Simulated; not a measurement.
# Li2N2O6B2In2Gd6, PBE: a self-consistent calculation at fixed positions

Program: an electronic-structure code (development build), plane waves with its own PAW datasets. The cell is a stack of two films. It was generated, and needn't be a real material.

## Input

Lengths are in Å, energies in eV and positions fractional. Keys for the starting density, mixing and convergence are left out.

```yaml
crystal:
  lattice:
    - [5.528141, 0.001946, -0.003466]
    - [-0.001753, -4.891571, -0.075054]
    - [-0.009033, 0.217169, 14.246875]
  atoms:
    - { symbol: Li, position: [0.712026, 0.00661, 0.06895] }
    - { symbol: Li, position: [0.209545, 0.496342, 0.061241] }
    - { symbol: "N", position: [0.646732, 0.484647, 0.198424] }
    - { symbol: "N", position: [0.151397, 9.4e-05, 0.201693] }
    - { symbol: O, position: [0.445408, 0.748221, 0.056536] }
    - { symbol: O, position: [0.624552, 0.959214, 0.209949] }
    - { symbol: O, position: [0.455484, 0.256705, 0.063029] }
    - { symbol: O, position: [0.949594, 0.222242, 0.069] }
    - { symbol: O, position: [0.140818, 0.489774, 0.202938] }
    - { symbol: O, position: [0.960338, 0.711062, 0.062366] }
    - { symbol: B, position: [0.070725, 0.878137, 0.549711] }
    - { symbol: B, position: [0.075302, 0.849638, 0.881559] }
    - { symbol: In, position: [0.575451, 0.372065, 0.376727] }
    - { symbol: In, position: [0.565053, 0.364093, 0.718999] }
    - { symbol: Gd, position: [0.078028, 0.351491, 0.539726] }
    - { symbol: Gd, position: [0.07193, 0.372268, 0.878305] }
    - { symbol: Gd, position: [0.575828, 0.860186, 0.535697] }
    - { symbol: Gd, position: [0.587082, 0.893526, 0.894009] }
    - { symbol: Gd, position: [0.063376, 0.865718, 0.372596] }
    - { symbol: Gd, position: [0.068346, 0.88274, 0.712224] }
kpoints:
  mp_grid: { grid: [3, 4, 2], shift: [0.0, 0.5, 0.5] }
magnetization:
  spin_polarized: false
scf:
  occupations: { method: fermi_dirac }
  lower_state_search: "off"
hamiltonian:
  pseudopotentials: { kind: paw }
  xc: pbe
basis:
  ecutwfc: 420
```

## Result

- Free energy: -72015.4018 eV per cell, -3600.7701 eV per atom (its zero depends on the PAW datasets)
- Energy extrapolated to zero smearing: -72012.8752 eV per cell
- Valence electrons: 192
- k-points at the start of the run: 12
- Spin: not polarised

Electrons near each atom are the smooth valence density's integral over a sphere (radii in Å: Li 1.40, N 1.02, O 0.95, B 1.15, In 1.40, Gd 1.40). The spheres may overlap, only waves up to 11 Å⁻¹ are summed, and the values aren't ionic charges.

| Atom | Electrons |
|---|---|
| Li 1 | 4.67 |
| Li 2 | 5.02 |
| N 3 | 3.99 |
| N 4 | 4.04 |
| O 5 | 5.33 |
| O 6 | 5.18 |
| O 7 | 5.30 |
| O 8 | 5.31 |
| O 9 | 5.18 |
| O 10 | 5.28 |
| B 11 | 2.83 |
| B 12 | 2.59 |
| In 13 | 11.31 |
| In 14 | 11.41 |
| Gd 15 | 15.97 |
| Gd 16 | 15.91 |
| Gd 17 | 15.82 |
| Gd 18 | 15.75 |
| Gd 19 | 15.78 |
| Gd 20 | 15.99 |

Long-wave Fourier components of the smooth valence density, as its integral over the cell times exp(-iG·r), in electrons:

| h k l | d, Å | Re | Im |
|---|---|---|---|
| 0 0 1 | 14.242 | -2.35 | 9.61 |
| 0 0 2 | 7.121 | 12.5 | 1.81 |
| 1 0 0 | 5.528 | 12.4 | -4.70 |
| 1 0 -1 | 5.156 | -6.41 | -2.11 |
| 1 0 1 | 5.151 | -2.85 | 6.44 |
| 0 1 0 | 4.890 | 10.2 | 7.01 |
| 0 0 3 | 4.747 | -12.2 | -3.02 |
| 0 1 -1 | 4.669 | -4.33 | -6.19 |
| 0 1 1 | 4.582 | -2.12 | 0.46 |
| 1 0 -2 | 4.369 | -2.29 | -0.38 |
| 1 0 2 | 4.364 | -5.24 | 4.15 |
| 0 1 -2 | 4.090 | 2.18 | -1.17 |
| 0 1 2 | 3.975 | -2.19 | 3.08 |
| 1 -1 0 | 3.664 | -0.48 | 9.73 |

This state isn't known to be the ground state.
